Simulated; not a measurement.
# Cs2SnCl6, r2SCAN: a self-consistent calculation at fixed positions

Program: an electronic-structure code (development build), plane waves with its own PAW datasets. The cell matches entry 1010400 of the Crystallography Open Database, at 1.010 times its volume per atom.

## Input

Lengths are in Å, energies in eV and positions fractional. Keys for the starting density, mixing and convergence are left out.

```yaml
crystal:
  lattice:
    - [0.0, 5.19041526, 5.19041526]
    - [5.19041526, 0.0, 5.19041526]
    - [5.19041526, 5.19041526, 0.0]
  atoms:
    - { symbol: Cs, position: [0.25, 0.25, 0.25] }
    - { symbol: Cs, position: [0.75, 0.75, 0.75] }
    - { symbol: Sn, position: [0.0, 0.0, 0.0] }
    - { symbol: Cl, position: [0.76, 0.24, 0.24] }
    - { symbol: Cl, position: [0.24, 0.76, 0.24] }
    - { symbol: Cl, position: [0.24, 0.76, 0.76] }
    - { symbol: Cl, position: [0.76, 0.24, 0.76] }
    - { symbol: Cl, position: [0.24, 0.24, 0.76] }
    - { symbol: Cl, position: [0.76, 0.76, 0.24] }
kpoints:
  mp_grid: { grid: [3, 3, 3], shift: [0.0, 0.0, 0.0] }
magnetization:
  spin_polarized: false
scf:
  occupations: { method: cold, width: 0.0695 }
  lower_state_search: "off"
hamiltonian:
  pseudopotentials: { kind: paw }
  xc: r2scan
basis:
  ecutwfc: 500
```

## Result

- Free energy: -23927.7348 eV per cell, -2658.6372 eV per atom (its zero depends on the PAW datasets)
- Energy extrapolated to zero smearing: -23927.7348 eV per cell
- Valence electrons: 74
- k-points at the start of the run: 4
- Spin: not polarised

Electrons near each atom are the smooth valence density's integral over a sphere (radii in Å: Cs 1.40, Sn 1.40, Cl 1.28). The spheres may overlap, only waves up to 11 Å⁻¹ are summed, and the values aren't ionic charges.

| Atom | Electrons |
|---|---|
| Cs 1 | 6.68 |
| Cs 2 | 6.68 |
| Sn 3 | 12.11 |
| Cl 4 | 6.22 |
| Cl 5 | 6.22 |
| Cl 6 | 6.22 |
| Cl 7 | 6.22 |
| Cl 8 | 6.22 |
| Cl 9 | 6.22 |

Long-wave Fourier components of the smooth valence density, as its integral over the cell times exp(-iG·r), in electrons:

| h k l | d, Å | Re | Im |
|---|---|---|---|
| 0 1 0 | 5.993 | 13.9 | 0.00 |
| 1 0 0 | 5.993 | 13.9 | 0.00 |
| 0 0 1 | 5.993 | 13.9 | 0.00 |
| 1 1 1 | 5.993 | 13.9 | 0.00 |
| 0 1 1 | 5.190 | 10.4 | 0.00 |
| 1 0 1 | 5.190 | 10.4 | 0.00 |
| 1 1 0 | 5.190 | 10.4 | 0.00 |
| 1 -1 0 | 3.670 | 8.77 | 0.00 |
| 1 2 1 | 3.670 | 8.77 | 0.00 |
| 2 1 1 | 3.670 | 8.77 | 0.00 |
| 0 1 -1 | 3.670 | 8.77 | 0.00 |
| 1 0 -1 | 3.670 | 8.77 | 0.00 |
| 1 1 2 | 3.670 | 8.77 | 0.00 |
| 0 2 1 | 3.130 | 7.80 | 0.00 |

This state isn't known to be the ground state.
